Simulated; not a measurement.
# Mn2Cl4, PBE +U: a self-consistent calculation at fixed positions

Program: an electronic-structure code (development build), plane waves with its own PAW datasets. The cell is a known structure type with other elements put in, at an estimated volume. It was generated, and needn't be a real material.

## Input

Lengths are in Å, energies in eV and positions fractional. Keys for the starting density, mixing and convergence are left out.

```yaml
crystal:
  lattice:
    - [1.04260777, -3.45329344, 0.0]
    - [6.24023538, 0.0, 0.0]
    - [5.22645712, -0.30607701, 6.09881808]
  symmetry: { detect: false, time_reversal: true }
  atoms:
    - { symbol: Mn, position: [0.0, 0.0, 0.0], spin: 4.5 }
    - { symbol: Mn, position: [0.5, 0.5, 0.5], spin: 4.5 }
    - { symbol: Cl, position: [0.125, 0.125, 0.625] }
    - { symbol: Cl, position: [0.625, 0.625, 0.125] }
    - { symbol: Cl, position: [0.375, 0.375, 0.875] }
    - { symbol: Cl, position: [0.875, 0.875, 0.375] }
kpoints:
  mp_grid: { grid: [5, 4, 3], shift: [0.0, 0.5, 0.5] }
magnetization:
  spin_polarized: true
  magnetic_field: 2.09
scf:
  occupations: { method: fermi_dirac }
  lower_state_search: standard
hamiltonian:
  pseudopotentials: { kind: paw }
  xc: pbe
  hubbard:
    projectors: all-electron-ortho-atomic
    sites: [{ species: Mn, l: d, u: 6.25, j: 0.52 }]
basis:
  ecutwfc: 420
```

## Result

- Free energy: -12120.3864 eV per cell, -2020.0644 eV per atom (its zero depends on the PAW datasets)
- Energy extrapolated to zero smearing: -12120.3864 eV per cell
- Valence electrons: 58
- k-points at the start of the run: 30
- Spin: collinear
- Total spin moment of the cell: about 0.0 μB

Electrons near each atom are the smooth valence density's integral over a sphere (radii in Å: Mn 1.40, Cl 1.28). The spheres may overlap, only waves up to 11 Å⁻¹ are summed, and the values aren't ionic charges. The spin moments are the program's own, from other spheres that don't overlap.

| Atom | Electrons | Spin moment, μB |
|---|---|---|
| Mn 1 | 13.85 | -4.51 |
| Mn 2 | 13.85 | 4.51 |
| Cl 3 | 6.27 | 0.02 |
| Cl 4 | 6.27 | -0.02 |
| Cl 5 | 6.27 | -0.02 |
| Cl 6 | 6.27 | 0.02 |

Long-wave Fourier components of the smooth valence density, as its integral over the cell times exp(-iG·r), in electrons:

| h k l | d, Å | Re | Im |
|---|---|---|---|
| 0 1 1 | 5.886 | 26.4 | 0.00 |
| 1 0 1 | 3.069 | 20.7 | 0.00 |
| 1 1 0 | 3.069 | 20.7 | 0.00 |
| 0 0 2 | 3.049 | 20.7 | 0.00 |
| 0 2 2 | 2.943 | 6.67 | 0.00 |
| 1 0 -1 | 2.940 | 6.60 | 0.00 |
| 1 1 2 | 2.940 | 6.60 | 0.00 |
| 0 1 -1 | 2.919 | 6.67 | 0.00 |
| 1 -1 0 | 2.545 | 29.2 | 0.00 |
| 1 2 1 | 2.545 | 29.2 | 0.00 |
| 0 1 3 | 2.536 | 29.1 | 0.00 |
| 1 -1 -2 | 2.338 | 17.2 | 0.00 |
| 1 2 3 | 2.338 | 17.2 | 0.00 |
| 0 2 0 | 2.326 | 17.1 | 0.00 |

This state isn't known to be the ground state.
